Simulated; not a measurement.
# As3Hf3Si3, a composed functional: a self-consistent calculation at fixed positions

Program: an electronic-structure code (development build), plane waves with its own PAW datasets. The cell is a known structure type with other elements put in, at an estimated volume. It was generated, and needn't be a real material.

## Input

Lengths are in Å, energies in eV and positions fractional. Keys for the starting density, mixing and convergence are left out.

```yaml
crystal:
  lattice:
    - [3.619014, 6.268315, 0.0]
    - [-3.619014, 6.268315, 0.0]
    - [0.0, 0.0, 3.976161]
  atoms:
    - { symbol: As, position: [0.248, 0.752, 0.0] }
    - { symbol: As, position: [0.752, 0.0, 0.0] }
    - { symbol: As, position: [0.0, 0.248, 0.0] }
    - { symbol: Hf, position: [0.58, 0.42, 0.5] }
    - { symbol: Hf, position: [0.42, 0.0, 0.5] }
    - { symbol: Hf, position: [0.0, 0.58, 0.5] }
    - { symbol: Si, position: [0.0, 0.0, 0.5] }
    - { symbol: Si, position: [0.3333, 0.3334, 0.0] }
    - { symbol: Si, position: [0.6667, 0.6666, 0.0] }
kpoints:
  mp_grid: { grid: [3, 3, 5], shift: [0.0, 0.0, 0.0] }
magnetization:
  spin_polarized: false
scf:
  occupations: { method: fermi_dirac }
  lower_state_search: "off"
hamiltonian:
  pseudopotentials: { kind: paw }
  xc: { exchange: rpw86, correlation: pbe }
basis:
  ecutwfc: 420
```

## Result

- Free energy: -63986.4138 eV per cell, -7109.6015 eV per atom (its zero depends on the PAW datasets)
- Energy extrapolated to zero smearing: -63986.2873 eV per cell
- Valence electrons: 135
- k-points at the start of the run: 12
- Spin: not polarised

Electrons near each atom are the smooth valence density's integral over a sphere (radii in Å: As 1.40, Hf 1.40, Si 1.40). The spheres may overlap, only waves up to 11 Å⁻¹ are summed, and the values aren't ionic charges.

| Atom | Electrons |
|---|---|
| As 1 | 13.97 |
| As 2 | 13.97 |
| As 3 | 13.97 |
| Hf 4 | 23.76 |
| Hf 5 | 23.76 |
| Hf 6 | 23.76 |
| Si 7 | 3.31 |
| Si 8 | 3.32 |
| Si 9 | 3.32 |

Long-wave Fourier components of the smooth valence density, as its integral over the cell times exp(-iG·r), in electrons:

| h k l | d, Å | Re | Im |
|---|---|---|---|
| 0 1 0 | 6.268 | -3.77 | 0.00 |
| 1 1 0 | 6.268 | -3.76 | 0.00 |
| 1 0 0 | 6.268 | -3.76 | 0.00 |
| 0 0 1 | 3.976 | -23.6 | 0.00 |
| 1 2 0 | 3.619 | -29.3 | -12.8 |
| 1 -1 0 | 3.619 | -29.3 | -12.8 |
| 2 1 0 | 3.619 | -29.3 | 12.8 |
| 0 1 1 | 3.358 | 22.1 | 0.00 |
| 0 1 -1 | 3.358 | 22.1 | 0.00 |
| 1 0 1 | 3.358 | 22.1 | 0.00 |
| 1 0 -1 | 3.358 | 22.1 | 0.00 |
| 1 1 1 | 3.358 | 22.1 | 0.00 |
| 1 1 -1 | 3.358 | 22.1 | 0.00 |
| 0 2 0 | 3.134 | 26.5 | 0.00 |

This state isn't known to be the ground state.
